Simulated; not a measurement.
# Lu2I2O2, a composed functional: a self-consistent calculation at fixed positions

Program: an electronic-structure code (development build), plane waves with its own PAW datasets. The cell is strained, with displaced atoms. It was generated, and needn't be a real material.

## Input

Lengths are in Å, energies in eV and positions fractional. Keys for the starting density, mixing and convergence are left out.

```yaml
crystal:
  lattice:
    - [3.96815, 0.006001, -0.005826]
    - [0.006001, 3.858695, -0.016485]
    - [-0.013874, -0.03926, 8.982149]
  atoms:
    - { symbol: Lu, position: [0.750748, 0.75408, 0.386591] }
    - { symbol: Lu, position: [0.248332, 0.242049, 0.617418] }
    - { symbol: I, position: [0.237882, 0.256319, 0.180072] }
    - { symbol: I, position: [0.737414, 0.749002, 0.824141] }
    - { symbol: O, position: [0.744373, 0.249859, 0.497911] }
    - { symbol: O, position: [0.24851, 0.756477, 0.495821] }
kpoints:
  mp_grid: { grid: [5, 5, 2], shift: [0.0, 0.0, 0.5] }
magnetization:
  spin_polarized: false
scf:
  occupations: { method: fermi_dirac }
  lower_state_search: "off"
hamiltonian:
  pseudopotentials: { kind: paw }
  xc: { exchange: rpbe, correlation: none }
basis:
  ecutwfc: 420
```

## Result

- Free energy: -45279.7391 eV per cell, -7546.6232 eV per atom (its zero depends on the PAW datasets)
- Energy extrapolated to zero smearing: -45279.7391 eV per cell
- Valence electrons: 96
- k-points at the start of the run: 25
- Spin: not polarised

Electrons near each atom are the smooth valence density's integral over a sphere (radii in Å: Lu 1.40, I 1.40, O 0.95). The spheres may overlap, only waves up to 11 Å⁻¹ are summed, and the values aren't ionic charges.

| Atom | Electrons |
|---|---|
| Lu 1 | 23.01 |
| Lu 2 | 22.93 |
| I 3 | 15.19 |
| I 4 | 15.18 |
| O 5 | 5.81 |
| O 6 | 5.81 |

Long-wave Fourier components of the smooth valence density, as its integral over the cell times exp(-iG·r), in electrons:

| h k l | d, Å | Re | Im |
|---|---|---|---|
| 0 0 1 | 8.982 | -33.1 | 0.00 |
| 0 0 2 | 4.491 | -0.53 | 0.73 |
| 1 0 0 | 3.968 | 0.13 | 0.00 |
| 0 1 0 | 3.859 | 1.12 | 0.02 |
| 1 0 -1 | 3.634 | -3.95 | 1.53 |
| 1 0 1 | 3.626 | 3.73 | -1.63 |
| 0 1 -1 | 3.556 | -5.46 | -0.72 |
| 0 1 1 | 3.534 | 2.49 | 0.61 |
| 0 0 3 | 2.994 | -9.27 | -0.52 |
| 1 0 -2 | 2.978 | 49.6 | 2.60 |
| 1 0 2 | 2.969 | -49.6 | -0.05 |
| 0 1 -2 | 2.939 | 50.1 | 1.40 |
| 0 1 2 | 2.914 | -48.5 | 1.09 |
| 1 1 0 | 2.771 | -42.7 | -1.61 |

This state isn't known to be the ground state.
